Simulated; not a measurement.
# F, PBE: a self-consistent calculation at fixed positions

Program: an electronic-structure code (development build), plane waves with its own PAW datasets. The system is an isolated atom, molecule or cluster in a periodic box.

## Input

Lengths are in Å, energies in eV and positions fractional. Keys for the starting density, mixing and convergence are left out.

```yaml
crystal:
  lattice:
    - [6.230372, 0.0, 0.0]
    - [0.0, 7.407418, 0.0]
    - [0.0, 0.0, 6.071195]
  atoms:
    - { symbol: F, position: [0.036835, 0.268506, 0.794734] }
kpoints:
  mp_grid: { grid: [1, 1, 1], shift: [0.0, 0.0, 0.0] }
magnetization:
  spin_polarized: false
scf:
  occupations: { method: fermi_dirac }
  lower_state_search: "off"
hamiltonian:
  pseudopotentials: { kind: paw }
  xc: pbe
basis:
  ecutwfc: 420
```

## Result

- Free energy: -804.0269 eV per cell, -804.0269 eV per atom (its zero depends on the PAW datasets)
- Energy extrapolated to zero smearing: -803.8918 eV per cell
- Valence electrons: 7
- k-points at the start of the run: 1
- Spin: not polarised

Electrons near each atom are the smooth valence density's integral over a sphere (radii in Å: F 0.96). The spheres may overlap, only waves up to 11 Å⁻¹ are summed, and the values aren't ionic charges.

| Atom | Electrons |
|---|---|
| F 1 | 6.24 |

Long-wave Fourier components of the smooth valence density, as its integral over the cell times exp(-iG·r), in electrons:

| h k l | d, Å | Re | Im |
|---|---|---|---|
| 0 1 0 | 7.407 | -0.77 | -6.61 |
| 1 0 0 | 6.230 | 6.35 | -1.50 |
| 0 0 1 | 6.071 | 1.80 | 6.24 |
| 1 1 0 | 4.768 | -2.12 | -5.84 |
| 1 -1 0 | 4.768 | 0.71 | 6.17 |
| 0 1 1 | 4.696 | 5.71 | -2.40 |
| 0 1 -1 | 4.696 | -6.11 | -1.02 |
| 1 0 1 | 4.348 | 2.98 | 5.29 |
| 1 0 -1 | 4.348 | 0.30 | -6.06 |
| 1 1 1 | 3.750 | 4.68 | -3.41 |
| 1 1 -1 | 3.750 | -5.78 | 0.39 |
| 1 -1 1 | 3.750 | -5.34 | 2.24 |
| 1 -1 -1 | 3.750 | 5.71 | 0.96 |
| 0 2 0 | 3.704 | -5.61 | 1.33 |

This state isn't known to be the ground state.
